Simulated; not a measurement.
# Be2Li2P2, a composed functional: a self-consistent calculation at fixed positions

Program: an electronic-structure code (development build), plane waves with its own PAW datasets. The cell is strained, with displaced atoms. It was generated, and needn't be a real material.

## Input

Lengths are in Å, energies in eV and positions fractional. Keys for the starting density, mixing and convergence are left out.

```yaml
crystal:
  lattice:
    - [3.661897, -0.001347, -0.026445]
    - [-0.001347, 3.625116, -0.019728]
    - [-0.044102, -0.0329, 6.123186]
  atoms:
    - { symbol: Be, position: [0.996596, 0.012985, 0.003494] }
    - { symbol: Be, position: [0.49981, 0.492798, 0.99491] }
    - { symbol: Li, position: [0.481809, 0.996249, 0.653053] }
    - { symbol: Li, position: [0.996992, 0.491131, 0.338095] }
    - { symbol: P, position: [0.499771, 0.003229, 0.225779] }
    - { symbol: P, position: [0.987982, 0.496665, 0.779201] }
kpoints:
  mp_grid: { grid: [5, 5, 3], shift: [0.0, 0.5, 0.0] }
magnetization:
  spin_polarized: false
scf:
  occupations: { method: fermi_dirac }
  lower_state_search: "off"
hamiltonian:
  pseudopotentials: { kind: paw }
  xc: { exchange: b88, correlation: lyp }
basis:
  ecutwfc: 420
```

## Result

- Free energy: -2119.0333 eV per cell, -353.1722 eV per atom (its zero depends on the PAW datasets)
- Energy extrapolated to zero smearing: -2119.0333 eV per cell
- Valence electrons: 20
- k-points at the start of the run: 38
- Spin: not polarised

Electrons near each atom are the smooth valence density's integral over a sphere (radii in Å: Be 1.31, Li 1.40, P 1.39). The spheres may overlap, only waves up to 11 Å⁻¹ are summed, and the values aren't ionic charges.

| Atom | Electrons |
|---|---|
| Be 1 | 2.09 |
| Be 2 | 2.08 |
| Li 3 | 2.71 |
| Li 4 | 2.73 |
| P 5 | 4.73 |
| P 6 | 4.75 |

Long-wave Fourier components of the smooth valence density, as the integral over the cell of the density times exp(-iG·r), in electrons:

| h k l | d, Å | Re | Im |
|---|---|---|---|
| 0 0 1 | 6.122 | 1.51 | -0.09 |
| 1 0 0 | 3.662 | 0.01 | 0.03 |
| 0 1 0 | 3.625 | 0.00 | -0.31 |
| 1 0 -1 | 3.163 | 0.10 | -0.83 |
| 0 1 -1 | 3.134 | -0.03 | 0.90 |
| 1 0 1 | 3.123 | 0.20 | 1.03 |
| 0 1 1 | 3.104 | -0.29 | -0.96 |
| 0 0 2 | 3.061 | -4.00 | 0.05 |
| 1 -1 0 | 2.577 | -5.18 | -0.17 |
| 1 1 0 | 2.575 | -5.15 | -0.47 |
| 1 1 -1 | 2.389 | 1.81 | 0.10 |
| 1 -1 -1 | 2.377 | 1.78 | -0.01 |
| 1 -1 1 | 2.373 | 2.18 | 0.12 |
| 1 0 -2 | 2.365 | 0.08 | -3.60 |

This state isn't known to be the ground state.
